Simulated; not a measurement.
# Na2Ge2Au2, PBE: a self-consistent calculation at fixed positions

Program: an electronic-structure code (development build), plane waves with its own PAW datasets. The cell is strained, with displaced atoms. It was generated, and needn't be a real material.

## Input

Lengths are in Å, energies in eV and positions fractional. Keys for the starting density, mixing and convergence are left out.

```yaml
crystal:
  lattice:
    - [-2.234119, 3.593478, 3.765176]
    - [4.418746, 0.011167, -0.039793]
    - [2.252397, 3.636772, -3.796053]
  atoms:
    - { symbol: Na, position: [0.601995, 0.615496, 0.417123] }
    - { symbol: Na, position: [0.218301, 0.713547, 0.799734] }
    - { symbol: Ge, position: [0.666942, 0.31666, 0.04947] }
    - { symbol: Ge, position: [0.996725, 0.339814, 0.354402] }
    - { symbol: Au, position: [0.22511, 0.04774, 0.18063] }
    - { symbol: Au, position: [0.805566, 0.988119, 0.81968] }
kpoints:
  mp_grid: { grid: [4, 5, 4], shift: [0.0, 0.5, 0.5] }
magnetization:
  spin_polarized: false
scf:
  occupations: { method: fermi_dirac }
  lower_state_search: "off"
hamiltonian:
  pseudopotentials: { kind: paw }
  xc: pbe
basis:
  ecutwfc: 420
```

## Result

- Free energy: -37862.8813 eV per cell, -6310.4802 eV per atom (its zero depends on the PAW datasets)
- Energy extrapolated to zero smearing: -37862.8548 eV per cell
- Valence electrons: 84
- k-points at the start of the run: 40
- Spin: not polarised

Electrons near each atom are the smooth valence density's integral over a sphere (radii in Å: Na 1.40, Ge 1.40, Au 1.40). The spheres may overlap, only waves up to 11 Å⁻¹ are summed, and the values aren't ionic charges.

| Atom | Electrons |
|---|---|
| Na 1 | 8.33 |
| Na 2 | 8.35 |
| Ge 3 | 13.19 |
| Ge 4 | 13.03 |
| Au 5 | 17.96 |
| Au 6 | 17.91 |

Long-wave Fourier components of the smooth valence density, as its integral over the cell times exp(-iG·r), in electrons:

| h k l | d, Å | Re | Im |
|---|---|---|---|
| 0 0 1 | 5.234 | 13.3 | -9.75 |
| 1 0 0 | 5.190 | 9.29 | 6.97 |
| 1 -1 -1 | 3.840 | 12.4 | -10.2 |
| 0 1 0 | 3.780 | 9.82 | -10.3 |
| 0 1 1 | 3.778 | -4.33 | 0.47 |
| 1 -1 0 | 3.762 | -0.63 | 1.32 |
| 1 0 -1 | 3.760 | 8.85 | 2.92 |
| 1 0 1 | 3.615 | -15.2 | 2.22 |
| 1 -1 -2 | 2.692 | 26.2 | -7.62 |
| 2 -1 -1 | 2.674 | 19.9 | -9.83 |
| 0 1 -1 | 2.645 | 27.3 | -12.1 |
| 0 1 2 | 2.643 | -23.4 | -13.1 |
| 1 1 0 | 2.639 | 12.5 | -10.5 |
| 2 -1 0 | 2.621 | -18.3 | 17.0 |

This state isn't known to be the ground state.
